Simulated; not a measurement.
# Br2Os4, ωPBEh: a self-consistent calculation at fixed positions

Program: an electronic-structure code (development build), plane waves with its own PAW datasets. The cell is a known structure type with other elements put in, then strained and with its atoms displaced. It was generated, and needn't be a real material.

## Input

Lengths are in Å, energies in eV and positions fractional. Keys for the starting density, mixing and convergence are left out.

```yaml
crystal:
  lattice:
    - [0.07307, 3.831846, 3.968087]
    - [3.991869, 0.010704, 4.030453]
    - [3.993992, 3.896334, 0.008582]
  atoms:
    - { symbol: Br, position: [0.013733, 0.002905, 0.029155], spin: 0.0 }
    - { symbol: Br, position: [0.29449, 0.272952, 0.23002], spin: 0.0 }
    - { symbol: Os, position: [0.622855, 0.617657, 0.615943], spin: 2.0 }
    - { symbol: Os, position: [0.131458, 0.667151, 0.589719], spin: 2.0 }
    - { symbol: Os, position: [0.630331, 0.626109, 0.098616], spin: 2.0 }
    - { symbol: Os, position: [0.659427, 0.126132, 0.594614], spin: 2.0 }
kpoints:
  mp_grid: { grid: [4, 4, 4], shift: [0, 0, 0] }
magnetization:
  spin_polarized: true
scf:
  occupations: { method: fermi_dirac }
hamiltonian:
  pseudopotentials: { kind: paw }
  xc: wpbeh
basis:
  ecutwfc: 420
```

## Result

- Free energy: -51058.4124 eV per cell, -8509.7354 eV per atom (its zero depends on the PAW datasets)
- Energy extrapolated to zero smearing: -51058.3635 eV per cell
- Valence electrons: 78
- k-points at the start of the run: 36
- Spin: collinear
- Total spin moment of the cell: about 6.7 μB

Electrons near each atom are the smooth valence density's integral over a sphere (radii in Å: Br 1.40, Os 1.40). The spheres may overlap, only waves up to 11 Å⁻¹ are summed, and the values aren't ionic charges. The spin moments are the program's own, from other spheres that don't overlap.

| Atom | Electrons | Spin moment, μB |
|---|---|---|
| Br 1 | 6.01 | 0.34 |
| Br 2 | 5.99 | 0.36 |
| Os 3 | 14.50 | 2.01 |
| Os 4 | 14.63 | -0.98 |
| Os 5 | 14.50 | 2.16 |
| Os 6 | 14.55 | 1.85 |

Long-wave Fourier components of the smooth valence density, as its integral over the cell times exp(-iG·r), in electrons:

| h k l | d, Å | Re | Im |
|---|---|---|---|
| 1 1 1 | 4.579 | -12.4 | -13.2 |
| 0 0 1 | 4.568 | -14.4 | 8.95 |
| 0 1 0 | 4.561 | -11.1 | 14.2 |
| 1 0 0 | 4.467 | -11.9 | 13.8 |
| 1 1 0 | 3.994 | 6.51 | 0.50 |
| 0 1 1 | 3.955 | -3.28 | -1.04 |
| 1 0 1 | 3.858 | -3.08 | -0.66 |
| 1 2 1 | 2.836 | 4.36 | -4.82 |
| 0 1 -1 | 2.795 | 4.24 | -1.20 |
| 1 1 2 | 2.789 | 5.15 | -2.91 |
| 1 0 -1 | 2.785 | 4.58 | -0.63 |
| 2 1 1 | 2.756 | 4.16 | -3.54 |
| 1 -1 0 | 2.735 | 5.12 | -1.07 |
| 1 2 0 | 2.416 | 11.0 | 13.4 |

This state isn't known to be the ground state.
